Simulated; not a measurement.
# TmCo2In2, PBE: a self-consistent calculation at fixed positions

Program: an electronic-structure code (development build), plane waves with its own PAW datasets. The cell is a known structure type with other elements put in, then strained and with its atoms displaced. It was generated, and needn't be a real material.

## Input

Lengths are in Å, energies in eV and positions fractional. Keys for the starting density, mixing and convergence are left out.

```yaml
crystal:
  lattice:
    - [0.024789, 3.955606, 0.056596]
    - [4.038825, 0.024789, -0.038971]
    - [2.080384, 1.919651, -5.323954]
  atoms:
    - { symbol: Tm, position: [0.028319, 0.991486, 0.992596] }
    - { symbol: Co, position: [0.760828, 0.262492, 0.501361] }
    - { symbol: Co, position: [0.233359, 0.804137, 0.504222] }
    - { symbol: In, position: [0.405098, 0.338953, 0.225373] }
    - { symbol: In, position: [0.638523, 0.617075, 0.776522] }
kpoints:
  mp_grid: { grid: [5, 5, 4], shift: [0.5, 0.5, 0.0] }
magnetization:
  spin_polarized: false
scf:
  occupations: { method: fermi_dirac }
  lower_state_search: "off"
hamiltonian:
  pseudopotentials: { kind: paw }
  xc: pbe
basis:
  ecutwfc: 420
```

## Result

- Free energy: -34356.9955 eV per cell, -6871.3991 eV per atom (its zero depends on the PAW datasets)
- Energy extrapolated to zero smearing: -34356.7453 eV per cell
- Valence electrons: 83
- k-points at the start of the run: 51
- Spin: not polarised

Electrons near each atom are the smooth valence density's integral over a sphere (radii in Å: Tm 1.40, Co 1.39, In 1.40). The spheres may overlap, only waves up to 11 Å⁻¹ are summed, and the values aren't ionic charges.

| Atom | Electrons |
|---|---|
| Tm 1 | 20.94 |
| Co 2 | 16.76 |
| Co 3 | 16.96 |
| In 4 | 12.20 |
| In 5 | 12.12 |

Long-wave Fourier components of the smooth valence density, as its integral over the cell times exp(-iG·r), in electrons:

| h k l | d, Å | Re | Im |
|---|---|---|---|
| 0 0 1 | 5.330 | -7.43 | 1.45 |
| 0 1 1 | 3.800 | -1.60 | 0.59 |
| 0 1 0 | 3.753 | 9.79 | -1.40 |
| 1 0 0 | 3.741 | 6.57 | -1.27 |
| 1 0 1 | 3.674 | 1.53 | -0.32 |
| 1 1 1 | 2.844 | 5.36 | 3.83 |
| 1 -1 0 | 2.807 | 5.13 | -12.7 |
| 0 1 2 | 2.693 | 22.9 | 1.94 |
| 1 0 -1 | 2.680 | 19.3 | -4.31 |
| 0 0 2 | 2.665 | 25.3 | 0.69 |
| 0 1 -1 | 2.643 | 20.3 | 1.92 |
| 1 0 2 | 2.607 | 22.3 | -2.23 |
| 1 -1 -1 | 2.518 | 38.7 | 0.54 |
| 1 1 0 | 2.516 | 35.8 | -6.07 |

This state isn't known to be the ground state.
